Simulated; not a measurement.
# Ce4Ru8, r2SCAN +U: a self-consistent calculation at fixed positions

Program: an electronic-structure code (development build), plane waves with its own PAW datasets. The cell matches entry 1541239 of the Crystallography Open Database, at 0.990 times its volume per atom.

## Input

Lengths are in Å, energies in eV and positions fractional. Keys for the starting density, mixing and convergence are left out.

```yaml
crystal:
  lattice:
    - [0.0, 3.78881755, 3.78881755]
    - [7.57763511, 0.0, 7.57763511]
    - [3.78881755, 3.78881755, 0.0]
  atoms:
    - { symbol: Ce, position: [0.0, 0.0, 0.0] }
    - { symbol: Ce, position: [0.0, 0.5, 0.0] }
    - { symbol: Ce, position: [0.25, 0.125, 0.25] }
    - { symbol: Ce, position: [0.25, 0.625, 0.25] }
    - { symbol: Ru, position: [0.625, 0.3125, 0.625] }
    - { symbol: Ru, position: [0.625, 0.8125, 0.625] }
    - { symbol: Ru, position: [0.125, 0.3125, 0.625] }
    - { symbol: Ru, position: [0.125, 0.8125, 0.625] }
    - { symbol: Ru, position: [0.625, 0.3125, 0.125] }
    - { symbol: Ru, position: [0.625, 0.8125, 0.125] }
    - { symbol: Ru, position: [0.625, 0.0625, 0.625] }
    - { symbol: Ru, position: [0.625, 0.5625, 0.625] }
kpoints:
  mp_grid: { grid: [4, 2, 4], shift: [0.0, 0.5, 0.0] }
magnetization:
  spin_polarized: true
scf:
  occupations: { method: fermi_dirac }
hamiltonian:
  pseudopotentials: { kind: paw }
  xc: r2scan
  hubbard:
    projectors: all-electron-ortho-atomic
    sites: [{ species: Ce, l: f, u_eff: 3.51 }]
basis:
  ecutwfc: 500
```

## Result

- Free energy: -73484.1301 eV per cell, -6123.6775 eV per atom (its zero depends on the PAW datasets)
- Energy extrapolated to zero smearing: -73483.8953 eV per cell
- Valence electrons: 176
- k-points at the start of the run: 5
- Spin: collinear
- Total spin moment of the cell: about -2.0 μB

Electrons near each atom are the smooth valence density's integral over a sphere (radii in Å: Ce 1.40, Ru 1.40). The spheres may overlap, only waves up to 11 Å⁻¹ are summed, and the values aren't ionic charges. The spin moments are the program's own, from other spheres that don't overlap.

| Atom | Electrons | Spin moment, μB |
|---|---|---|
| Ce 1 | 9.51 | -1.06 |
| Ce 2 | 9.51 | -1.06 |
| Ce 3 | 9.51 | -1.06 |
| Ce 4 | 9.51 | -1.06 |
| Ru 5 | 15.30 | 0.31 |
| Ru 6 | 15.30 | 0.31 |
| Ru 7 | 15.30 | 0.31 |
| Ru 8 | 15.30 | 0.31 |
| Ru 9 | 15.30 | 0.31 |
| Ru 10 | 15.30 | 0.31 |
| Ru 11 | 15.30 | 0.40 |
| Ru 12 | 15.30 | 0.40 |

Long-wave Fourier components of the smooth valence density, as its integral over the cell times exp(-iG·r), in electrons:

| h k l | d, Å | Re | Im |
|---|---|---|---|
| 0 2 0 | 4.375 | -20.5 | 20.5 |
| 0 0 1 | 4.375 | -20.5 | 20.5 |
| 1 2 1 | 4.375 | -20.5 | -20.5 |
| 1 0 0 | 4.375 | -20.5 | 20.5 |
| 0 2 -1 | 2.679 | 14.5 | 0.00 |
| 1 4 1 | 2.679 | 14.5 | 0.00 |
| 1 -2 0 | 2.679 | 14.5 | 0.00 |
| 1 2 2 | 2.679 | 14.5 | 0.00 |
| 1 0 -1 | 2.679 | 14.5 | 0.00 |
| 2 2 1 | 2.679 | 14.5 | 0.00 |
| 0 4 1 | 2.285 | 25.0 | 25.0 |
| 1 4 0 | 2.285 | 25.0 | 25.0 |
| 1 -2 1 | 2.285 | 25.0 | -25.0 |
| 1 0 2 | 2.285 | 25.0 | 25.0 |

This state isn't known to be the ground state. An open f shell has many self-consistent states, and a run often ends in a higher one.
